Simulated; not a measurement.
# Al2HgS4, HSE06: a self-consistent calculation at fixed positions

Program: an electronic-structure code (development build), plane waves with its own PAW datasets. The cell is strained, with displaced atoms. It was generated, and needn't be a real material.

## Input

Lengths are in Å, energies in eV and positions fractional. Keys for the starting density, mixing and convergence are left out.

```yaml
crystal:
  lattice:
    - [0.024469, 5.577132, 0.005505]
    - [5.517845, 0.024469, 0.012169]
    - [2.759782, 2.795655, -5.226737]
  atoms:
    - { symbol: Al, position: [0.510769, 0.523874, 0.980692] }
    - { symbol: Hg, position: [0.012455, 0.000564, 0.974805] }
    - { symbol: Al, position: [0.750643, 0.238408, 0.509688] }
    - { symbol: S, position: [0.377442, 0.392676, 0.729627] }
    - { symbol: S, position: [0.574122, 0.085114, 0.267131] }
    - { symbol: S, position: [0.886269, 0.864826, 0.722082] }
    - { symbol: S, position: [0.149767, 0.615361, 0.271308] }
kpoints:
  mp_grid: { grid: [2, 2, 2], shift: [0, 0, 0] }
magnetization:
  spin_polarized: false
scf:
  occupations: { method: fermi_dirac }
hamiltonian:
  pseudopotentials: { kind: paw }
  xc: hse06
basis:
  ecutwfc: 420
```

## Result

The hybrid ran on the mesh above. Its free energy and density were then corrected to a 4×4×4 mesh, by adding the change that a PBE run showed between the two meshes.

- Free energy: -18507.9944 eV per cell, -2643.9992 eV per atom (its zero depends on the PAW datasets)
- Valence electrons: 50
- k-points at the start of the run: 8
- Spin: not polarised

Electrons near each atom are the smooth valence density's integral over a sphere (radii in Å: Al 1.40, Hg 1.40, S 1.32). The spheres may overlap, only waves up to 11 Å⁻¹ are summed, and the values aren't ionic charges.

| Atom | Electrons |
|---|---|
| Al 1 | 2.13 |
| Hg 2 | 18.70 |
| Al 3 | 2.02 |
| S 4 | 5.41 |
| S 5 | 5.25 |
| S 6 | 5.49 |
| S 7 | 5.34 |

Long-wave Fourier components of the smooth valence density, as its integral over the cell times exp(-iG·r), in electrons:

| h k l | d, Å | Re | Im |
|---|---|---|---|
| 0 0 1 | 5.236 | 14.1 | 2.81 |
| 1 0 0 | 4.926 | 13.7 | -1.56 |
| 1 0 1 | 4.918 | 13.3 | 1.47 |
| 0 1 0 | 4.890 | 15.1 | -0.05 |
| 0 1 1 | 4.873 | 14.8 | 2.52 |
| 1 1 1 | 3.940 | 14.4 | 1.22 |
| 1 -1 0 | 3.905 | 14.8 | -0.55 |
| 1 1 0 | 3.155 | 13.1 | 10.0 |
| 1 1 2 | 3.141 | 15.0 | -7.94 |
| 1 -1 1 | 3.133 | 14.2 | 12.2 |
| 1 -1 -1 | 3.128 | 12.8 | -14.2 |
| 1 0 -1 | 2.961 | 12.5 | -3.86 |
| 1 0 2 | 2.956 | 12.8 | 3.85 |
| 0 1 -1 | 2.956 | 11.7 | -1.27 |

This state isn't known to be the ground state.
